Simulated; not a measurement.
# Ge2S8Zn2Li4, a composed functional: a self-consistent calculation at fixed positions

Program: an electronic-structure code (development build), plane waves with its own PAW datasets. The cell is a crystal's, with a point defect. It was generated, and needn't be a real material.

## Input

Lengths are in Å, energies in eV and positions fractional. Keys for the starting density, mixing and convergence are left out.

```yaml
crystal:
  lattice:
    - [6.404022, -0.097893, 0.033159]
    - [-0.102809, 6.723438, 0.037172]
    - [-0.056815, 0.04611, 8.170674]
  atoms:
    - { symbol: Ge, position: [0.830049, 0.321649, 0.00906] }
    - { symbol: S, position: [0.285407, 0.651069, 0.522232] }
    - { symbol: Zn, position: [0.318212, 0.15098, 0.756835] }
    - { symbol: Zn, position: [0.810874, 0.827378, 0.257892] }
    - { symbol: S, position: [0.185227, 0.324279, 0.008889] }
    - { symbol: S, position: [0.658037, 0.663748, 0.50765] }
    - { symbol: S, position: [0.684766, 0.175037, 0.768143] }
    - { symbol: S, position: [0.193382, 0.842087, 0.279275] }
    - { symbol: S, position: [0.737583, 0.663137, 0.033615] }
    - { symbol: Ge, position: [0.182529, 0.347255, 0.529276] }
    - { symbol: S, position: [0.718162, 0.165409, 0.241119] }
    - { symbol: S, position: [0.190002, 0.803871, 0.76726] }
    - { symbol: Li, position: [0.299844, 0.147664, 0.27] }
    - { symbol: Li, position: [0.817724, 0.823977, 0.824253] }
    - { symbol: Li, position: [0.316441, 0.67645, 0.003698] }
    - { symbol: Li, position: [0.773004, 0.330506, 0.489125] }
kpoints:
  mp_grid: { grid: [3, 3, 3], shift: [0.0, 0.5, 0.0] }
magnetization:
  spin_polarized: false
scf:
  occupations: { method: methfessel_paxton, width: 0.1345 }
  lower_state_search: "off"
hamiltonian:
  pseudopotentials: { kind: paw }
  xc: { exchange: r2scan, correlation: pbesol }
basis:
  ecutwfc: 500
```

## Result

- Free energy: -23376.9838 eV per cell, -1461.0615 eV per atom (its zero depends on the PAW datasets)
- Energy extrapolated to zero smearing: -23376.9843 eV per cell
- Valence electrons: 112
- k-points at the start of the run: 14
- Spin: not polarised

Electrons near each atom are the smooth valence density's integral over a sphere (radii in Å: Ge 1.40, S 1.32, Zn 1.40, Li 1.40). The spheres may overlap, only waves up to 11 Å⁻¹ are summed, and the values aren't ionic charges.

| Atom | Electrons |
|---|---|
| Ge 1 | 12.94 |
| S 2 | 5.30 |
| Zn 3 | 11.21 |
| Zn 4 | 11.33 |
| S 5 | 5.35 |
| S 6 | 5.21 |
| S 7 | 5.32 |
| S 8 | 5.28 |
| S 9 | 5.48 |
| Ge 10 | 13.06 |
| S 11 | 5.40 |
| S 12 | 5.30 |
| Li 13 | 2.91 |
| Li 14 | 3.01 |
| Li 15 | 2.74 |
| Li 16 | 2.84 |

Long-wave Fourier components of the smooth valence density, as the integral over the cell of the density times exp(-iG·r), in electrons:

| h k l | d, Å | Re | Im |
|---|---|---|---|
| 0 0 1 | 8.171 | 1.47 | 0.73 |
| 0 1 0 | 6.721 | -2.18 | -12.3 |
| 1 0 0 | 6.402 | 8.81 | -0.30 |
| 0 1 1 | 5.219 | 17.0 | -6.20 |
| 0 1 -1 | 5.162 | -11.7 | -3.76 |
| 1 0 -1 | 5.043 | -14.7 | 25.6 |
| 1 0 1 | 5.035 | 23.0 | 11.5 |
| 1 -1 0 | 4.708 | 3.62 | 2.13 |
| 1 1 0 | 4.566 | -12.2 | -0.92 |
| 1 -1 -1 | 4.095 | -17.3 | -3.75 |
| 0 0 2 | 4.085 | 2.53 | -1.75 |
| 1 -1 1 | 4.063 | -5.89 | -11.8 |
| 1 1 1 | 3.997 | 12.7 | -12.3 |
| 1 1 -1 | 3.975 | 4.59 | -4.28 |

This state isn't known to be the ground state.
